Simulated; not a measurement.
# Bi2Pt4In4Li2Ru2, a composed functional: a self-consistent calculation at fixed positions

Program: an electronic-structure code (development build), plane waves with its own PAW datasets. The cell is a stack of two films. It was generated, and needn't be a real material.

## Input

Lengths are in Å, energies in eV and positions fractional. Keys for the starting density, mixing and convergence are left out.

```yaml
crystal:
  lattice:
    - [4.89408, -0.044375, -0.00596]
    - [-0.04458, 4.899753, 0.010642]
    - [-0.014509, 0.025787, 11.819319]
  atoms:
    - { symbol: Bi, position: [0.933193, 0.890876, 0.076706] }
    - { symbol: Bi, position: [0.420432, 0.44258, 0.081055] }
    - { symbol: Pt, position: [0.922926, 0.385235, 0.229352] }
    - { symbol: Pt, position: [0.421215, 0.459932, 0.374274] }
    - { symbol: Pt, position: [0.420309, 0.969996, 0.214717] }
    - { symbol: Pt, position: [0.922347, 0.89595, 0.372385] }
    - { symbol: In, position: [0.738119, 0.265284, 0.667626] }
    - { symbol: In, position: [0.258358, 0.755261, 0.90152] }
    - { symbol: In, position: [0.239872, 0.754592, 0.659495] }
    - { symbol: In, position: [0.741928, 0.222028, 0.902008] }
    - { symbol: Li, position: [0.759327, 0.755283, 0.554098] }
    - { symbol: Li, position: [0.24171, 0.252026, 0.785242] }
    - { symbol: Ru, position: [0.250498, 0.238571, 0.551858] }
    - { symbol: Ru, position: [0.737648, 0.756156, 0.782939] }
kpoints:
  mp_grid: { grid: [4, 4, 2], shift: [0.5, 0.0, 0.0] }
magnetization:
  spin_polarized: false
scf:
  occupations: { method: fermi_dirac, width: 0.0638 }
  lower_state_search: "off"
hamiltonian:
  pseudopotentials: { kind: paw }
  xc: { exchange: rpw86, correlation: pbe }
basis:
  ecutwfc: 420
```

## Result

- Free energy: -110203.6707 eV per cell, -7871.6908 eV per atom (its zero depends on the PAW datasets)
- Energy extrapolated to zero smearing: -110203.5891 eV per cell
- Valence electrons: 192
- k-points at the start of the run: 16
- Spin: not polarised

Electrons near each atom are the smooth valence density's integral over a sphere (radii in Å: Bi 1.40, Pt 1.40, In 1.40, Li 1.40, Ru 1.40). The spheres may overlap, only waves up to 11 Å⁻¹ are summed, and the values aren't ionic charges.

| Atom | Electrons |
|---|---|
| Bi 1 | 12.92 |
| Bi 2 | 12.93 |
| Pt 3 | 16.74 |
| Pt 4 | 16.67 |
| Pt 5 | 16.78 |
| Pt 6 | 16.63 |
| In 7 | 11.62 |
| In 8 | 11.72 |
| In 9 | 11.61 |
| In 10 | 11.68 |
| Li 11 | 2.98 |
| Li 12 | 2.90 |
| Ru 13 | 14.99 |
| Ru 14 | 15.14 |

Long-wave Fourier components of the smooth valence density, as its integral over the cell times exp(-iG·r), in electrons:

| h k l | d, Å | Re | Im |
|---|---|---|---|
| 0 0 1 | 11.819 | 0.66 | -13.1 |
| 0 0 2 | 5.910 | -21.4 | -2.10 |
| 0 1 0 | 4.899 | 1.99 | 1.85 |
| 1 0 0 | 4.894 | -1.37 | -1.04 |
| 0 1 1 | 4.533 | -5.26 | 11.2 |
| 1 0 -1 | 4.525 | 6.03 | 13.2 |
| 0 1 -1 | 4.519 | 11.7 | 9.13 |
| 1 0 1 | 4.518 | -9.39 | 9.28 |
| 0 0 3 | 3.940 | 5.11 | 3.57 |
| 0 1 2 | 3.780 | -14.4 | -9.56 |
| 1 0 -2 | 3.773 | 11.8 | -18.2 |
| 1 0 2 | 3.765 | -11.6 | -16.6 |
| 0 1 -2 | 3.764 | 11.3 | -6.02 |
| 1 -1 0 | 3.494 | 10.0 | -1.59 |

This state isn't known to be the ground state.
